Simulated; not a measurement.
# Ru4Se8Ni, PBE: a self-consistent calculation at fixed positions

Program: an electronic-structure code (development build), plane waves with its own PAW datasets. The cell is a crystal's, with a point defect. It was generated, and needn't be a real material.

## Input

Lengths are in Å, energies in eV and positions fractional. Keys for the starting density, mixing and convergence are left out.

```yaml
crystal:
  lattice:
    - [5.986277, -0.060599, 0.03896]
    - [-0.060599, 6.005807, -0.01258]
    - [0.03896, -0.01258, 6.109809]
  atoms:
    - { symbol: Ru, position: [0.99782, 0.001118, 0.996311] }
    - { symbol: Ru, position: [0.493718, 0.998215, 0.501673] }
    - { symbol: Ru, position: [0.503712, 0.504581, 0.993227] }
    - { symbol: Ru, position: [0.003393, 0.499281, 0.491477] }
    - { symbol: Se, position: [0.378144, 0.379681, 0.375175] }
    - { symbol: Se, position: [0.119559, 0.625073, 0.879578] }
    - { symbol: Se, position: [0.881203, 0.124734, 0.619013] }
    - { symbol: Se, position: [0.627013, 0.875582, 0.129746] }
    - { symbol: Se, position: [0.622899, 0.625971, 0.630873] }
    - { symbol: Se, position: [0.874647, 0.379933, 0.123529] }
    - { symbol: Se, position: [0.128621, 0.86935, 0.37893] }
    - { symbol: Se, position: [0.377695, 0.125468, 0.868697] }
    - { symbol: Ni, position: [0.123141, 0.200549, 0.337396] }
kpoints:
  mp_grid: { grid: [3, 3, 3], shift: [0.0, 0.5, 0.0] }
magnetization:
  spin_polarized: false
scf:
  occupations: { method: fermi_dirac }
  lower_state_search: "off"
hamiltonian:
  pseudopotentials: { kind: paw }
  xc: pbe
basis:
  ecutwfc: 420
```

## Result

- Free energy: -73107.0455 eV per cell, -5623.6189 eV per atom (its zero depends on the PAW datasets)
- Energy extrapolated to zero smearing: -73107.0074 eV per cell
- Valence electrons: 210
- k-points at the start of the run: 14
- Spin: not polarised

Electrons near each atom are the smooth valence density's integral over a sphere (radii in Å: Ru 1.40, Se 1.40, Ni 1.38). The spheres may overlap, only waves up to 11 Å⁻¹ are summed, and the values aren't ionic charges.

| Atom | Electrons |
|---|---|
| Ru 1 | 15.38 |
| Ru 2 | 15.37 |
| Ru 3 | 15.35 |
| Ru 4 | 15.63 |
| Se 5 | 16.01 |
| Se 6 | 15.12 |
| Se 7 | 15.29 |
| Se 8 | 15.17 |
| Se 9 | 15.17 |
| Se 10 | 15.30 |
| Se 11 | 15.65 |
| Se 12 | 15.17 |
| Ni 13 | 19.78 |

Long-wave Fourier components of the smooth valence density, as its integral over the cell times exp(-iG·r), in electrons:

| h k l | d, Å | Re | Im |
|---|---|---|---|
| 0 0 1 | 6.109 | -9.27 | -13.7 |
| 0 1 0 | 6.005 | 4.22 | -14.4 |
| 1 0 0 | 5.985 | 11.9 | -11.9 |
| 1 0 1 | 4.303 | -14.3 | -2.80 |
| 0 1 -1 | 4.291 | 8.42 | 11.2 |
| 1 -1 0 | 4.282 | 13.5 | 7.07 |
| 0 1 1 | 4.274 | -15.6 | 5.11 |
| 1 0 -1 | 4.248 | 3.41 | 18.3 |
| 1 1 0 | 4.197 | -7.03 | -14.7 |
| 1 -1 1 | 3.527 | 10.7 | -12.8 |
| 1 -1 -1 | 3.487 | -3.21 | 4.64 |
| 1 1 1 | 3.469 | 2.61 | 13.2 |
| 1 1 -1 | 3.449 | 22.5 | 0.83 |
| 0 0 2 | 3.055 | 32.9 | 14.4 |

This state isn't known to be the ground state.
